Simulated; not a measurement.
# SiC3N3, PBE: a self-consistent calculation at fixed positions

Program: an electronic-structure code (development build), plane waves with its own PAW datasets. The system is an isolated atom, molecule or cluster in a periodic box.

## Input

Lengths are in Å, energies in eV and positions fractional. Keys for the starting density, mixing and convergence are left out.

```yaml
crystal:
  lattice:
    - [14.26155, 0.0, 0.0]
    - [0.0, 14.26155, 0.0]
    - [0.0, 0.0, 14.26155]
  atoms:
    - { symbol: Si, position: [0.5, 0.5, 0.5] }
    - { symbol: C, position: [0.635198739, 0.5, 0.5] }
    - { symbol: "N", position: [0.716536324, 0.5, 0.5] }
    - { symbol: C, position: [0.432400631, 0.617085542, 0.5] }
    - { symbol: "N", position: [0.391731838, 0.687525957, 0.5] }
    - { symbol: C, position: [0.432400631, 0.382914458, 0.5] }
    - { symbol: "N", position: [0.391731838, 0.312474043, 0.5] }
kpoints:
  mp_grid: { grid: [1, 1, 1], shift: [0.0, 0.0, 0.0] }
magnetization:
  spin_polarized: false
scf:
  occupations: { method: cold, width: 0.0617 }
  lower_state_search: "off"
hamiltonian:
  pseudopotentials: { kind: paw }
  xc: pbe
basis:
  ecutwfc: 420
```

## Result

- Free energy: -2534.3294 eV per cell, -362.0471 eV per atom (its zero depends on the PAW datasets)
- Energy extrapolated to zero smearing: -2534.3226 eV per cell
- Valence electrons: 31
- k-points at the start of the run: 1
- Spin: not polarised

Electrons near each atom are the smooth valence density's integral over a sphere (radii in Å: Si 1.40, C 1.06, N 1.02). The spheres may overlap, only waves up to 11 Å⁻¹ are summed, and the values aren't ionic charges.

| Atom | Electrons |
|---|---|
| Si 1 | 3.58 |
| C 2 | 4.64 |
| N 3 | 5.18 |
| C 4 | 4.64 |
| N 5 | 5.18 |
| C 6 | 4.64 |
| N 7 | 5.18 |

Long-wave Fourier components of the smooth valence density, as its integral over the cell times exp(-iG·r), in electrons:

| h k l | d, Å | Re | Im |
|---|---|---|---|
| 0 0 1 | 14.262 | -30.1 | 0.00 |
| 0 1 0 | 14.262 | -21.9 | 0.00 |
| 1 0 0 | 14.262 | -21.8 | -1.72 |
| 0 1 1 | 10.084 | 21.2 | 0.00 |
| 0 1 -1 | 10.084 | 21.2 | 0.00 |
| 1 0 1 | 10.084 | 21.2 | 1.69 |
| 1 0 -1 | 10.084 | 21.2 | 1.69 |
| 1 1 0 | 10.084 | 14.7 | -3.03 |
| 1 -1 0 | 10.084 | 14.7 | -3.03 |
| 1 1 1 | 8.234 | -14.2 | 2.96 |
| 1 1 -1 | 8.234 | -14.2 | 2.96 |
| 1 -1 1 | 8.234 | -14.2 | 2.96 |
| 1 -1 -1 | 8.234 | -14.2 | 2.96 |
| 0 0 2 | 7.131 | 27.8 | 0.00 |

This state isn't known to be the ground state.
